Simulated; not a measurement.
# Ta2O5, PBE: a self-consistent calculation at fixed positions

Program: an electronic-structure code (development build), plane waves with its own PAW datasets. The cell is strained, with displaced atoms. It was generated, and needn't be a real material.

## Input

Lengths are in Å, energies in eV and positions fractional. Keys for the starting density, mixing and convergence are left out.

```yaml
crystal:
  lattice:
    - [2.75061338, 2.2987357, 0.00080569]
    - [2.69198936, -2.23354828, -0.02338041]
    - [1.92830963, -0.00581194, -5.48346087]
  atoms:
    - { symbol: Ta, position: [0.24069057, 0.20612302, 0.74104681] }
    - { symbol: Ta, position: [0.77663474, 0.77785513, 0.26046502] }
    - { symbol: O, position: [0.3554976, 0.02385208, 0.06749312] }
    - { symbol: O, position: [0.96592368, 0.65580495, 0.9367454] }
    - { symbol: O, position: [0.77268966, 0.41957362, 0.67183408] }
    - { symbol: O, position: [0.57772552, 0.25281652, 0.32324464] }
    - { symbol: O, position: [0.203182, 0.78416049, 0.50087445] }
kpoints:
  mp_grid: { grid: [5, 5, 4], shift: [0.5, 0.5, 0.0] }
magnetization:
  spin_polarized: false
scf:
  occupations: { method: fermi_dirac, width: 0.0558 }
  lower_state_search: "off"
hamiltonian:
  pseudopotentials: { kind: paw }
  xc: pbe
basis:
  ecutwfc: 420
```

## Result

- Free energy: -22703.9054 eV per cell, -3243.4151 eV per atom (its zero depends on the PAW datasets)
- Energy extrapolated to zero smearing: -22703.9054 eV per cell
- Valence electrons: 56
- k-points at the start of the run: 51
- Spin: not polarised

Electrons near each atom are the smooth valence density's integral over a sphere (radii in Å: Ta 1.40, O 0.95). The spheres may overlap, only waves up to 11 Å⁻¹ are summed, and the values aren't ionic charges.

| Atom | Electrons |
|---|---|
| Ta 1 | 11.81 |
| Ta 2 | 12.00 |
| O 3 | 5.83 |
| O 4 | 5.81 |
| O 5 | 5.90 |
| O 6 | 5.96 |
| O 7 | 5.78 |

Long-wave Fourier components of the smooth valence density, as its integral over the cell times exp(-iG·r), in electrons:

| h k l | d, Å | Re | Im |
|---|---|---|---|
| 0 0 1 | 5.475 | -1.63 | -0.18 |
| 1 0 0 | 3.441 | 1.20 | -0.46 |
| 0 1 0 | 3.350 | 2.01 | 1.01 |
| 1 0 1 | 3.249 | 11.4 | 5.38 |
| 0 1 1 | 3.200 | 11.9 | -4.31 |
| 0 0 2 | 2.738 | -6.28 | -0.24 |
| 1 1 1 | 2.694 | -2.63 | -0.48 |
| 1 0 -1 | 2.664 | -6.09 | -7.01 |
| 0 1 -1 | 2.606 | -4.82 | 6.47 |
| 1 1 0 | 2.563 | -8.31 | 0.14 |
| 1 0 2 | 2.413 | 0.38 | -7.05 |
| 0 1 2 | 2.405 | -0.82 | 7.32 |
| 1 1 2 | 2.294 | -2.72 | 0.64 |
| 1 -1 0 | 2.265 | -1.22 | -15.1 |

This state isn't known to be the ground state.
